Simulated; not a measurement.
# Pt4Se4, a composed functional: a self-consistent calculation at fixed positions

Program: an electronic-structure code (development build), plane waves with its own PAW datasets. The cell is disordered. It was generated, and needn't be a real material.

## Input

Lengths are in Å, energies in eV and positions fractional. Keys for the starting density, mixing and convergence are left out.

```yaml
crystal:
  lattice:
    - [5.362668, 1.170576, -0.497817]
    - [-1.054982, 5.82583, 0.169523]
    - [1.301513, 0.902311, 5.15886]
  atoms:
    - { symbol: Pt, position: [0.520086, 0.697805, 0.120655] }
    - { symbol: Pt, position: [0.848383, 0.665205, 0.630025] }
    - { symbol: Pt, position: [0.628568, 0.105504, 0.312531] }
    - { symbol: Pt, position: [0.344379, 0.753485, 0.652731] }
    - { symbol: Se, position: [0.12999, 0.000138, 0.282858] }
    - { symbol: Se, position: [0.017476, 0.634598, 0.100611] }
    - { symbol: Se, position: [0.22869, 0.377193, 0.447204] }
    - { symbol: Se, position: [0.977464, 0.254035, 0.897877] }
kpoints:
  mp_grid: { grid: [4, 3, 4], shift: [0.5, 0.0, 0.5] }
magnetization:
  spin_polarized: false
scf:
  occupations: { method: fermi_dirac }
  lower_state_search: "off"
hamiltonian:
  pseudopotentials: { kind: paw }
  xc: { exchange: { rpw86: 0.71, pbe: 0.29 }, correlation: pbe }
basis:
  ecutwfc: 420
```

## Result

- Free energy: -72281.9548 eV per cell, -9035.2444 eV per atom (its zero depends on the PAW datasets)
- Energy extrapolated to zero smearing: -72281.8586 eV per cell
- Valence electrons: 136
- k-points at the start of the run: 24
- Spin: not polarised

Electrons near each atom are the smooth valence density's integral over a sphere (radii in Å: Pt 1.40, Se 1.40). The spheres may overlap, only waves up to 11 Å⁻¹ are summed, and the values aren't ionic charges.

| Atom | Electrons |
|---|---|
| Pt 1 | 16.76 |
| Pt 2 | 16.77 |
| Pt 3 | 16.73 |
| Pt 4 | 16.82 |
| Se 5 | 14.99 |
| Se 6 | 14.94 |
| Se 7 | 14.99 |
| Se 8 | 14.92 |

Long-wave Fourier components of the smooth valence density, as its integral over the cell times exp(-iG·r), in electrons:

| h k l | d, Å | Re | Im |
|---|---|---|---|
| 0 1 0 | 5.857 | -6.01 | 20.7 |
| 1 0 0 | 5.417 | 13.5 | -10.6 |
| 0 0 1 | 5.248 | -7.45 | -18.7 |
| 0 1 1 | 4.226 | -12.1 | -13.9 |
| 1 0 1 | 4.165 | 5.99 | 19.0 |
| 1 1 0 | 3.989 | -8.09 | -9.97 |
| 1 -1 0 | 3.966 | -8.43 | 13.8 |
| 0 1 -1 | 3.654 | 3.94 | 17.7 |
| 1 1 1 | 3.604 | 22.6 | -18.4 |
| 1 0 -1 | 3.469 | 12.7 | 2.36 |
| 1 -1 1 | 3.217 | -10.7 | 3.09 |
| 1 -1 -1 | 3.113 | -0.82 | 9.54 |
| 0 2 0 | 2.929 | -22.4 | -24.9 |
| 1 1 -1 | 2.871 | -6.16 | -13.5 |

This state isn't known to be the ground state.
